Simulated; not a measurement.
# La2Fe2As2O2, PBE: a self-consistent calculation at fixed positions

Program: an electronic-structure code (development build), plane waves with its own PAW datasets. The cell is strained, with displaced atoms. It was generated, and needn't be a real material.

## Input

Lengths are in Å, energies in eV and positions fractional. Keys for the starting density, mixing and convergence are left out.

```yaml
crystal:
  lattice:
    - [4.082094, 0.021743, 0.005065]
    - [0.021743, 4.084183, -0.006384]
    - [0.010971, -0.013829, 8.6651]
  atoms:
    - { symbol: La, position: [0.253873, 0.234223, 0.153112] }
    - { symbol: La, position: [0.765204, 0.750186, 0.842394] }
    - { symbol: Fe, position: [0.750785, 0.273618, 0.50134] }
    - { symbol: Fe, position: [0.26953, 0.727388, 0.491478] }
    - { symbol: As, position: [0.285956, 0.291607, 0.645273] }
    - { symbol: As, position: [0.737707, 0.748514, 0.352381] }
    - { symbol: O, position: [0.751741, 0.239591, 0.003826] }
    - { symbol: O, position: [0.258978, 0.749122, 0.972825] }
kpoints:
  mp_grid: { grid: [5, 5, 2], shift: [0.0, 0.5, 0.0] }
magnetization:
  spin_polarized: false
scf:
  occupations: { method: fermi_dirac }
  lower_state_search: "off"
hamiltonian:
  pseudopotentials: { kind: paw }
  xc: pbe
basis:
  ecutwfc: 420
```

## Result

- Free energy: -32316.9189 eV per cell, -4039.6149 eV per atom (its zero depends on the PAW datasets)
- Energy extrapolated to zero smearing: -32316.8468 eV per cell
- Valence electrons: 96
- k-points at the start of the run: 26
- Spin: not polarised

Electrons near each atom are the smooth valence density's integral over a sphere (radii in Å: La 1.40, Fe 1.40, As 1.40, O 0.95). The spheres may overlap, only waves up to 11 Å⁻¹ are summed, and the values aren't ionic charges.

| Atom | Electrons |
|---|---|
| La 1 | 8.18 |
| La 2 | 8.27 |
| Fe 3 | 15.86 |
| Fe 4 | 15.92 |
| As 5 | 14.38 |
| As 6 | 14.37 |
| O 7 | 5.65 |
| O 8 | 5.66 |

Long-wave Fourier components of the smooth valence density, as its integral over the cell times exp(-iG·r), in electrons:

| h k l | d, Å | Re | Im |
|---|---|---|---|
| 0 0 1 | 8.665 | -25.4 | 0.21 |
| 0 0 2 | 4.332 | 26.0 | 2.57 |
| 0 1 0 | 4.084 | -6.12 | 0.48 |
| 1 0 0 | 4.082 | -4.97 | 0.38 |
| 0 1 -1 | 3.699 | -2.34 | 2.36 |
| 1 0 1 | 3.696 | 12.6 | -0.91 |
| 0 1 1 | 3.690 | 14.7 | -2.87 |
| 1 0 -1 | 3.689 | -5.47 | 0.56 |
| 0 1 -2 | 2.977 | 27.0 | -2.78 |
| 1 0 2 | 2.975 | -24.1 | 1.47 |
| 1 0 -2 | 2.967 | 22.2 | -1.77 |
| 0 1 2 | 2.967 | -31.9 | 0.97 |
| 1 1 0 | 2.903 | 5.14 | 2.38 |
| 0 0 3 | 2.888 | -2.99 | 0.45 |

This state isn't known to be the ground state.
